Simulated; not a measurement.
# Cl6Sc2Cs2, a composed functional: a self-consistent calculation at fixed positions

Program: an electronic-structure code (development build), plane waves with its own PAW datasets. The cell is a slab in vacuum. It was generated, and needn't be a real material.

## Input

Lengths are in Å, energies in eV and positions fractional. Keys for the starting density, mixing and convergence are left out.

```yaml
crystal:
  lattice:
    - [7.540912, 0.0, 0.0]
    - [-3.825152, -6.51334, 0.0]
    - [0.0, 0.0, 22.07088396]
  atoms:
    - { symbol: Cl, position: [0.851433, 0.162324, 0.53302673] }
    - { symbol: Cl, position: [0.177757, 0.342985, 0.38512277] }
    - { symbol: Cl, position: [0.300482, 0.146187, 0.53651548] }
    - { symbol: Cl, position: [0.146434, 0.831379, 0.39549874] }
    - { symbol: Cl, position: [0.838325, 0.684967, 0.53707966] }
    - { symbol: Cl, position: [0.692532, 0.835429, 0.39274625] }
    - { symbol: Sc, position: [0.994532, 0.019949, 0.46772856] }
    - { symbol: Sc, position: [0.004632, 0.970013, 0.61487723] }
    - { symbol: Cs, position: [0.631304, 0.310948, 0.39749453] }
    - { symbol: Cs, position: [0.31396, 0.653434, 0.5351544] }
kpoints:
  mp_grid: { grid: [3, 3, 1], shift: [0.5, 0.5, 0.0] }
magnetization:
  spin_polarized: false
scf:
  occupations: { method: fermi_dirac, width: 0.1292 }
  lower_state_search: "off"
hamiltonian:
  pseudopotentials: { kind: paw }
  xc: { exchange: r2scan, correlation: pbesol }
efield:
  axis: 3
  dipole_correction: true
  amplitude: -0.16
basis:
  ecutwfc: 500
```

## Result

- Free energy: -22217.4201 eV per cell, -2221.7420 eV per atom (its zero depends on the PAW datasets)
- Energy extrapolated to zero smearing: -22217.2341 eV per cell
- Valence electrons: 82
- k-points at the start of the run: 5
- Spin: not polarised

Electrons near each atom are the smooth valence density's integral over a sphere (radii in Å: Cl 1.28, Sc 1.40, Cs 1.40). The spheres may overlap, only waves up to 11 Å⁻¹ are summed, and the values aren't ionic charges.

| Atom | Electrons |
|---|---|
| Cl 1 | 6.29 |
| Cl 2 | 6.18 |
| Cl 3 | 6.29 |
| Cl 4 | 6.20 |
| Cl 5 | 6.26 |
| Cl 6 | 6.20 |
| Sc 7 | 9.37 |
| Sc 8 | 9.30 |
| Cs 9 | 6.68 |
| Cs 10 | 6.67 |

Long-wave Fourier components of the smooth valence density, as the integral over the cell of the density times exp(-iG·r), in electrons:

| h k l | d, Å | Re | Im |
|---|---|---|---|
| 0 0 1 | 22.071 | -70.5 | -7.02 |
| 0 0 2 | 11.035 | 42.4 | 9.50 |
| 0 0 3 | 7.357 | -11.6 | -5.27 |
| 1 -1 0 | 6.550 | 20.9 | -0.81 |
| 0 1 0 | 6.513 | 19.4 | 1.10 |
| 1 0 0 | 6.503 | 20.7 | -1.71 |
| 1 -1 1 | 6.279 | -16.6 | 3.43 |
| 1 -1 -1 | 6.279 | -18.8 | -2.78 |
| 0 1 1 | 6.247 | -18.8 | 3.41 |
| 0 1 -1 | 6.247 | -14.5 | -5.05 |
| 1 0 1 | 6.237 | -17.4 | 6.04 |
| 1 0 -1 | 6.237 | -18.3 | -3.33 |
| 1 -1 2 | 5.633 | 8.58 | -3.08 |
| 1 -1 -2 | 5.633 | 11.1 | 4.86 |

This state isn't known to be the ground state.
